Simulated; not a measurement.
# Cl5Lu5O20Bi10, r2SCAN: a self-consistent calculation at fixed positions

Program: an electronic-structure code (development build), plane waves with its own PAW datasets. The cell is a slab in vacuum. It was generated, and needn't be a real material.

## Input

Lengths are in Å, energies in eV and positions fractional. Keys for the starting density, mixing and convergence are left out.

```yaml
crystal:
  lattice:
    - [3.796188, 0.0, 0.0]
    - [0.225893, -9.016301, 0.0]
    - [0.0, 0.0, 34.23910952]
  atoms:
    - { symbol: Cl, position: [0.987482, 0.490259, 0.24974295] }
    - { symbol: Cl, position: [0.016366, 0.482676, 0.35951073] }
    - { symbol: Cl, position: [0.993495, 0.470842, 0.47275613] }
    - { symbol: Cl, position: [0.974831, 0.456384, 0.58300776] }
    - { symbol: Cl, position: [0.974273, 0.446255, 0.69707341] }
    - { symbol: Lu, position: [0.004608, 0.995358, 0.24904896] }
    - { symbol: Lu, position: [0.984248, 0.985256, 0.36057758] }
    - { symbol: Lu, position: [0.974975, 0.973182, 0.46931919] }
    - { symbol: Lu, position: [0.977179, 0.958361, 0.58308317] }
    - { symbol: Lu, position: [0.963138, 0.949943, 0.69488888] }
    - { symbol: O, position: [0.501563, 0.840185, 0.25034289] }
    - { symbol: O, position: [0.490475, 0.833855, 0.35836932] }
    - { symbol: O, position: [0.479523, 0.819734, 0.46939291] }
    - { symbol: O, position: [0.46247, 0.808068, 0.58382378] }
    - { symbol: O, position: [0.46844, 0.800763, 0.69632772] }
    - { symbol: O, position: [0.993372, 0.848149, 0.30478573] }
    - { symbol: O, position: [0.981231, 0.830725, 0.41749982] }
    - { symbol: O, position: [0.983248, 0.809328, 0.52812429] }
    - { symbol: O, position: [0.977922, 0.804613, 0.63851659] }
    - { symbol: O, position: [0.955534, 0.791336, 0.74850468] }
    - { symbol: O, position: [0.500245, 0.149666, 0.24825412] }
    - { symbol: O, position: [0.496527, 0.13992, 0.36048436] }
    - { symbol: O, position: [0.504164, 0.133315, 0.47222483] }
    - { symbol: O, position: [0.48025, 0.118974, 0.58141216] }
    - { symbol: O, position: [0.470625, 0.102245, 0.69491261] }
    - { symbol: O, position: [0.998604, 0.137166, 0.30405699] }
    - { symbol: O, position: [0.99202, 0.131308, 0.41727103] }
    - { symbol: O, position: [0.994518, 0.116172, 0.52821072] }
    - { symbol: O, position: [0.97595, 0.115982, 0.63787258] }
    - { symbol: O, position: [0.952996, 0.100025, 0.75024603] }
    - { symbol: Bi, position: [0.48705, 0.714329, 0.30387565] }
    - { symbol: Bi, position: [0.490159, 0.701757, 0.41448572] }
    - { symbol: Bi, position: [0.473376, 0.690154, 0.52669054] }
    - { symbol: Bi, position: [0.473056, 0.679186, 0.63819628] }
    - { symbol: Bi, position: [0.456989, 0.666523, 0.75042483] }
    - { symbol: Bi, position: [0.491231, 0.274106, 0.30346976] }
    - { symbol: Bi, position: [0.484733, 0.261682, 0.41437047] }
    - { symbol: Bi, position: [0.475236, 0.252214, 0.52721506] }
    - { symbol: Bi, position: [0.484903, 0.236774, 0.63943937] }
    - { symbol: Bi, position: [0.461843, 0.231826, 0.75174588] }
kpoints:
  mp_grid: { grid: [5, 2, 1], shift: [0.5, 0.0, 0.0] }
magnetization:
  spin_polarized: false
scf:
  occupations: { method: fermi_dirac }
  lower_state_search: "off"
hamiltonian:
  pseudopotentials: { kind: paw }
  xc: r2scan
efield:
  axis: 3
  dipole_correction: true
basis:
  ecutwfc: 500
```

## Result

- Free energy: -214646.9918 eV per cell, -5366.1748 eV per atom (its zero depends on the PAW datasets)
- Energy extrapolated to zero smearing: -214646.8661 eV per cell
- Valence electrons: 430
- k-points at the start of the run: 6
- Spin: not polarised

Electrons near each atom are the smooth valence density's integral over a sphere (radii in Å: Cl 1.28, Lu 1.40, O 0.95, Bi 1.40). The spheres may overlap, only waves up to 11 Å⁻¹ are summed, and the values aren't ionic charges.

| Atom | Electrons |
|---|---|
| Cl 1 | 6.11 |
| Cl 2 | 6.21 |
| Cl 3 | 6.21 |
| Cl 4 | 6.21 |
| Cl 5 | 6.20 |
| Lu 6 | 22.80 |
| Lu 7 | 22.92 |
| Lu 8 | 22.94 |
| Lu 9 | 22.91 |
| Lu 10 | 22.90 |
| O 11 | 5.63 |
| O 12 | 5.76 |
| O 13 | 5.75 |
| O 14 | 5.76 |
| O 15 | 5.73 |
| O 16 | 5.74 |
| O 17 | 5.77 |
| O 18 | 5.76 |
| O 19 | 5.76 |
| O 20 | 5.65 |
| O 21 | 5.62 |
| O 22 | 5.75 |
| O 23 | 5.74 |
| O 24 | 5.73 |
| O 25 | 5.71 |
| O 26 | 5.72 |
| O 27 | 5.75 |
| O 28 | 5.72 |
| O 29 | 5.75 |
| O 30 | 5.63 |
| Bi 31 | 12.77 |
| Bi 32 | 12.74 |
| Bi 33 | 12.75 |
| Bi 34 | 12.74 |
| Bi 35 | 12.70 |
| Bi 36 | 12.66 |
| Bi 37 | 12.74 |
| Bi 38 | 12.74 |
| Bi 39 | 12.75 |
| Bi 40 | 12.67 |

Long-wave Fourier components of the smooth valence density, as its integral over the cell times exp(-iG·r), in electrons:

| h k l | d, Å | Re | Im |
|---|---|---|---|
| 0 0 1 | 34.239 | -241 | -2.42 |
| 0 0 2 | 17.120 | -44.3 | 0.70 |
| 0 0 3 | 11.413 | 71.2 | 1.00 |
| 0 1 0 | 9.016 | 124 | 21.0 |
| 0 1 1 | 8.719 | -77.5 | -27.1 |
| 0 1 -1 | 8.719 | -62.7 | -0.17 |
| 0 0 4 | 8.560 | 41.5 | 1.33 |
| 0 1 2 | 7.978 | -6.41 | -1.78 |
| 0 1 -2 | 7.978 | -19.1 | 1.54 |
| 0 1 3 | 7.075 | 22.7 | 15.6 |
| 0 1 -3 | 7.075 | 21.2 | -4.46 |
| 0 0 5 | 6.848 | -30.3 | -1.83 |
| 0 1 4 | 6.208 | 6.76 | 9.28 |
| 0 1 -4 | 6.208 | 14.5 | -9.51 |

This state isn't known to be the ground state.
